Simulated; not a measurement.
# Rb4K2F12V2, PBE: a self-consistent calculation at fixed positions

Program: an electronic-structure code (development build), plane waves with its own PAW datasets. The cell is disordered. It was generated, and needn't be a real material.

## Input

Lengths are in Å, energies in eV and positions fractional. Keys for the starting density, mixing and convergence are left out.

```yaml
crystal:
  lattice:
    - [6.172347, -0.557379, -0.606008]
    - [0.983697, 7.46262, 0.998978]
    - [-0.188852, 0.41415, 8.425461]
  atoms:
    - { symbol: Rb, position: [0.736277, 0.689649, 0.92179] }
    - { symbol: Rb, position: [0.785042, 0.38821, 0.328678] }
    - { symbol: Rb, position: [0.002649, 0.23732, 0.917127] }
    - { symbol: Rb, position: [0.525252, 0.027671, 0.13478] }
    - { symbol: K, position: [0.362211, 0.256838, 0.579182] }
    - { symbol: K, position: [0.815224, 0.789144, 0.504045] }
    - { symbol: F, position: [0.565656, 0.263766, 0.861303] }
    - { symbol: F, position: [0.640079, 0.355035, 0.022912] }
    - { symbol: F, position: [0.106774, 0.998056, 0.387984] }
    - { symbol: F, position: [0.341339, 0.508727, 0.792532] }
    - { symbol: F, position: [0.963106, 0.177169, 0.608617] }
    - { symbol: F, position: [0.083608, 0.597622, 0.738955] }
    - { symbol: F, position: [0.314796, 0.019615, 0.83586] }
    - { symbol: F, position: [0.179648, 0.527844, 0.370977] }
    - { symbol: F, position: [0.21584, 0.372037, 0.167366] }
    - { symbol: F, position: [0.686158, 0.037988, 0.768259] }
    - { symbol: F, position: [0.441266, 0.98717, 0.44239] }
    - { symbol: F, position: [0.042597, 0.485421, 0.580609] }
    - { symbol: V, position: [0.302455, 0.825784, 0.656118] }
    - { symbol: V, position: [0.227102, 0.678363, 0.119816] }
kpoints:
  mp_grid: { grid: [3, 3, 3], shift: [0.0, 0.0, 0.0] }
magnetization:
  spin_polarized: false
scf:
  occupations: { method: fermi_dirac, width: 0.0387 }
  lower_state_search: "off"
hamiltonian:
  pseudopotentials: { kind: paw }
  xc: pbe
basis:
  ecutwfc: 420
```

## Result

- Free energy: -31659.7118 eV per cell, -1582.9856 eV per atom (its zero depends on the PAW datasets)
- Energy extrapolated to zero smearing: -31659.5853 eV per cell
- Valence electrons: 164
- k-points at the start of the run: 14
- Spin: not polarised

Electrons near each atom are the smooth valence density's integral over a sphere (radii in Å: Rb 1.40, K 1.40, F 0.96, V 1.40). The spheres may overlap, only waves up to 11 Å⁻¹ are summed, and the values aren't ionic charges.

| Atom | Electrons |
|---|---|
| Rb 1 | 7.50 |
| Rb 2 | 7.48 |
| Rb 3 | 7.50 |
| Rb 4 | 7.49 |
| K 5 | 7.90 |
| K 6 | 7.87 |
| F 7 | 6.57 |
| F 8 | 6.65 |
| F 9 | 6.61 |
| F 10 | 6.62 |
| F 11 | 6.61 |
| F 12 | 6.65 |
| F 13 | 6.62 |
| F 14 | 6.61 |
| F 15 | 6.61 |
| F 16 | 6.59 |
| F 17 | 6.66 |
| F 18 | 6.62 |
| V 19 | 11.39 |
| V 20 | 11.49 |

Long-wave Fourier components of the smooth valence density, as its integral over the cell times exp(-iG·r), in electrons:

| h k l | d, Å | Re | Im |
|---|---|---|---|
| 0 0 1 | 8.234 | -5.50 | 21.0 |
| 0 1 0 | 7.464 | -3.84 | -6.68 |
| 1 0 0 | 6.171 | 0.11 | -26.1 |
| 0 1 1 | 6.110 | -9.08 | 0.99 |
| 1 0 -1 | 5.281 | -16.2 | 12.4 |
| 0 1 -1 | 5.089 | -11.1 | -13.7 |
| 1 1 0 | 4.879 | -6.87 | 11.1 |
| 1 0 1 | 4.655 | -16.8 | 5.51 |
| 1 -1 0 | 4.642 | -30.6 | 2.16 |
| 1 -1 -1 | 4.468 | -0.10 | -0.38 |
| 1 1 1 | 4.226 | 10.6 | 4.88 |
| 1 1 -1 | 4.170 | 13.2 | 4.97 |
| 0 0 2 | 4.117 | 0.07 | -2.33 |
| 0 1 2 | 3.918 | 12.1 | 3.03 |

This state isn't known to be the ground state.
